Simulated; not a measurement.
# Gd6Be2C6, LDA: a self-consistent calculation at fixed positions

Program: an electronic-structure code (development build), plane waves with its own PAW datasets. The cell is a known structure type with other elements put in, at an estimated volume. It was generated, and needn't be a real material.

## Input

Lengths are in Å, energies in eV and positions fractional. Keys for the starting density, mixing and convergence are left out.

```yaml
crystal:
  lattice:
    - [7.032759, 0.0, 0.0]
    - [0.0, 3.568332, 0.0]
    - [0.0, 0.0, 9.968648]
  atoms:
    - { symbol: Gd, position: [0.49213, 0.5, 0.19895] }
    - { symbol: Gd, position: [0.00787, 0.5, 0.19895] }
    - { symbol: Gd, position: [0.99213, 0.5, 0.80105] }
    - { symbol: Gd, position: [0.50787, 0.5, 0.80105] }
    - { symbol: Gd, position: [0.25, 0.0, 0.45824] }
    - { symbol: Gd, position: [0.75, 0.0, 0.54176] }
    - { symbol: Be, position: [0.25, 0.0, 0.0068] }
    - { symbol: Be, position: [0.75, 0.0, 0.9932] }
    - { symbol: C, position: [0.4911, 0.5, 0.5655] }
    - { symbol: C, position: [0.0089, 0.5, 0.5655] }
    - { symbol: C, position: [0.9911, 0.5, 0.4345] }
    - { symbol: C, position: [0.5089, 0.5, 0.4345] }
    - { symbol: C, position: [0.25, 0.0, 0.2093] }
    - { symbol: C, position: [0.75, 0.0, 0.7907] }
kpoints:
  mp_grid: { grid: [3, 5, 2], shift: [0.0, 0.0, 0.0] }
magnetization:
  spin_polarized: false
scf:
  occupations: { method: fermi_dirac }
  lower_state_search: "off"
hamiltonian:
  pseudopotentials: { kind: paw }
  xc: lda
basis:
  ecutwfc: 420
```

## Result

- Free energy: -56357.3790 eV per cell, -4025.5271 eV per atom (its zero depends on the PAW datasets)
- Energy extrapolated to zero smearing: -56355.0569 eV per cell
- Valence electrons: 136
- k-points at the start of the run: 12
- Spin: not polarised

Electrons near each atom are the smooth valence density's integral over a sphere (radii in Å: Gd 1.40, Be 1.31, C 1.06). The spheres may overlap, only waves up to 11 Å⁻¹ are summed, and the values aren't ionic charges.

| Atom | Electrons |
|---|---|
| Gd 1 | 15.96 |
| Gd 2 | 15.96 |
| Gd 3 | 15.96 |
| Gd 4 | 15.96 |
| Gd 5 | 15.97 |
| Gd 6 | 15.97 |
| Be 7 | 1.57 |
| Be 8 | 1.57 |
| C 9 | 4.23 |
| C 10 | 4.23 |
| C 11 | 4.23 |
| C 12 | 4.23 |
| C 13 | 3.65 |
| C 14 | 3.65 |

Long-wave Fourier components of the smooth valence density, as its integral over the cell times exp(-iG·r), in electrons:

| h k l | d, Å | Re | Im |
|---|---|---|---|
| 0 0 1 | 9.969 | -19.9 | 0.00 |
| 1 0 1 | 5.747 | -17.6 | 0.00 |
| 1 0 -1 | 5.747 | 17.6 | 0.00 |
| 0 0 2 | 4.984 | -15.6 | 0.00 |
| 1 0 2 | 4.067 | 7.88 | 0.00 |
| 1 0 -2 | 4.067 | -7.88 | 0.00 |
| 0 1 0 | 3.568 | -27.9 | 0.00 |
| 2 0 0 | 3.516 | 27.3 | 0.00 |
| 0 1 1 | 3.360 | -24.2 | 0.00 |
| 0 1 -1 | 3.360 | -24.2 | 0.00 |
| 0 0 3 | 3.323 | -59.1 | 0.00 |
| 2 0 1 | 3.316 | 24.0 | 0.00 |
| 2 0 -1 | 3.316 | 24.0 | 0.00 |
| 1 1 1 | 3.031 | -8.47 | 0.00 |

This state isn't known to be the ground state.
